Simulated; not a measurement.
# Ir3, HSE06: a self-consistent calculation at fixed positions

Program: an electronic-structure code (development build), plane waves with its own PAW datasets. The cell is a crystal's, with a point defect. It was generated, and needn't be a real material.

## Input

Lengths are in Å, energies in eV and positions fractional. Keys for the starting density, mixing and convergence are left out.

```yaml
crystal:
  lattice:
    - [4.048917, 0.0003, 0.03927]
    - [0.0003, 3.991648, -0.008382]
    - [0.03927, -0.008382, 3.978286]
  atoms:
    - { symbol: Ir, position: [0.009368, 0.516504, 0.515786] }
    - { symbol: Ir, position: [0.475419, 0.006817, 0.464071] }
    - { symbol: Ir, position: [0.509418, 0.500859, 0.023809] }
kpoints:
  mp_grid: { grid: [3, 3, 3], shift: [0, 0, 0] }
magnetization:
  spin_polarized: false
scf:
  occupations: { method: gaussian, width: 0.035 }
hamiltonian:
  pseudopotentials: { kind: paw }
  xc: hse06
basis:
  ecutwfc: 420
```

## Result

The hybrid ran on the mesh above. Its free energy and density were then corrected to a 5×5×5 mesh, by adding the change that a PBE run showed between the two meshes.

- Free energy: -35805.9421 eV per cell, -11935.3140 eV per atom (its zero depends on the PAW datasets)
- Valence electrons: 51
- k-points at the start of the run: 14
- Spin: not polarised

Electrons near each atom are the smooth valence density's integral over a sphere (radii in Å: Ir 1.40). The spheres may overlap, only waves up to 11 Å⁻¹ are summed, and the values aren't ionic charges.

| Atom | Electrons |
|---|---|
| Ir 1 | 15.63 |
| Ir 2 | 15.69 |
| Ir 3 | 15.68 |

Long-wave Fourier components of the smooth valence density, as its integral over the cell times exp(-iG·r), in electrons:

| h k l | d, Å | Re | Im |
|---|---|---|---|
| 1 0 0 | 4.048 | -12.2 | -1.93 |
| 0 1 0 | 3.992 | -12.2 | 0.81 |
| 0 0 1 | 3.978 | -12.0 | -3.40 |
| 1 0 1 | 2.865 | -9.71 | 7.02 |
| 1 1 0 | 2.843 | -9.13 | -0.12 |
| 1 -1 0 | 2.842 | -9.10 | -2.74 |
| 0 1 -1 | 2.824 | -8.79 | 1.05 |
| 0 1 1 | 2.812 | -9.09 | -2.10 |
| 1 0 -1 | 2.810 | -9.13 | -1.87 |
| 1 -1 1 | 2.331 | 21.1 | 1.15 |
| 1 1 1 | 2.325 | 20.9 | -0.99 |
| 1 1 -1 | 2.301 | 21.4 | -0.67 |
| 1 -1 -1 | 2.294 | 21.2 | 1.49 |
| 2 0 0 | 2.024 | 17.0 | 0.35 |

This state isn't known to be the ground state.
